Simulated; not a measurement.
# Cu4Zn2Sn2S8, a composed functional: a self-consistent calculation at fixed positions

Program: an electronic-structure code (development build), plane waves with its own PAW datasets. The cell is a slab in vacuum. It was generated, and needn't be a real material.

## Input

Lengths are in Å, energies in eV and positions fractional. Keys for the starting density, mixing and convergence are left out.

```yaml
crystal:
  lattice:
    - [5.357806, 0.0, 0.0]
    - [2.715291, -6.05717, 0.0]
    - [0.0, 0.0, 26.14413065]
  atoms:
    - { symbol: Cu, position: [0.008345, 0.035345, 0.32512078] }
    - { symbol: Cu, position: [0.735928, 0.444185, 0.50339733] }
    - { symbol: Cu, position: [0.680436, 0.62671, 0.36784219] }
    - { symbol: Cu, position: [0.508413, 0.973509, 0.54748506] }
    - { symbol: Zn, position: [0.074549, 0.838501, 0.45194086] }
    - { symbol: Zn, position: [0.885762, 0.210214, 0.64934085] }
    - { symbol: Sn, position: [0.370787, 0.19296, 0.40385425] }
    - { symbol: Sn, position: [0.13752, 0.635439, 0.60334882] }
    - { symbol: S, position: [0.164863, 0.107273, 0.48975964] }
    - { symbol: S, position: [0.955806, 0.523499, 0.67487923] }
    - { symbol: S, position: [0.114164, 0.323876, 0.34282869] }
    - { symbol: S, position: [0.851998, 0.703303, 0.53138948] }
    - { symbol: S, position: [0.814926, 0.901721, 0.39807409] }
    - { symbol: S, position: [0.575483, 0.320543, 0.57633587] }
    - { symbol: S, position: [0.511232, 0.475276, 0.42626471] }
    - { symbol: S, position: [0.306882, 0.908211, 0.6258093] }
kpoints:
  mp_grid: { grid: [4, 3, 1], shift: [0.0, 0.5, 0.0] }
magnetization:
  spin_polarized: false
scf:
  occupations: { method: gaussian, width: 0.0155 }
  lower_state_search: "off"
hamiltonian:
  pseudopotentials: { kind: paw }
  xc: { exchange: slater, correlation: pbe }
efield:
  axis: 3
  dipole_correction: true
basis:
  ecutwfc: 420
```

## Result

- Free energy: -50986.5850 eV per cell, -3186.6616 eV per atom (its zero depends on the PAW datasets)
- Energy extrapolated to zero smearing: -50986.5850 eV per cell
- Valence electrons: 176
- k-points at the start of the run: 7
- Spin: not polarised

Electrons near each atom are the smooth valence density's integral over a sphere (radii in Å: Cu 1.40, Zn 1.40, Sn 1.40, S 1.32). The spheres may overlap, only waves up to 11 Å⁻¹ are summed, and the values aren't ionic charges.

| Atom | Electrons |
|---|---|
| Cu 1 | 18.24 |
| Cu 2 | 18.69 |
| Cu 3 | 18.48 |
| Cu 4 | 18.88 |
| Zn 5 | 11.80 |
| Zn 6 | 11.11 |
| Sn 7 | 12.72 |
| Sn 8 | 12.43 |
| S 9 | 5.27 |
| S 10 | 5.22 |
| S 11 | 5.61 |
| S 12 | 5.63 |
| S 13 | 5.70 |
| S 14 | 5.24 |
| S 15 | 5.38 |
| S 16 | 5.22 |

Long-wave Fourier components of the smooth valence density, as its integral over the cell times exp(-iG·r), in electrons:

| h k l | d, Å | Re | Im |
|---|---|---|---|
| 0 0 1 | 26.144 | -137 | -16.3 |
| 0 0 2 | 13.072 | 49.7 | 16.3 |
| 0 0 3 | 8.715 | 19.4 | 0.25 |
| 0 0 4 | 6.536 | -32.3 | -18.1 |
| 0 1 0 | 6.057 | 6.65 | 0.41 |
| 0 1 1 | 5.901 | -2.08 | -12.3 |
| 0 1 -1 | 5.901 | -3.06 | 6.31 |
| 0 1 2 | 5.496 | -5.24 | 11.7 |
| 0 1 -2 | 5.496 | -3.94 | 1.87 |
| 0 0 5 | 5.229 | 3.68 | 22.8 |
| 0 1 3 | 4.974 | 4.93 | 4.22 |
| 0 1 -3 | 4.974 | 6.79 | -14.1 |
| 1 1 0 | 4.911 | 3.82 | -25.3 |
| 1 0 0 | 4.889 | 11.9 | 18.2 |

This state isn't known to be the ground state.
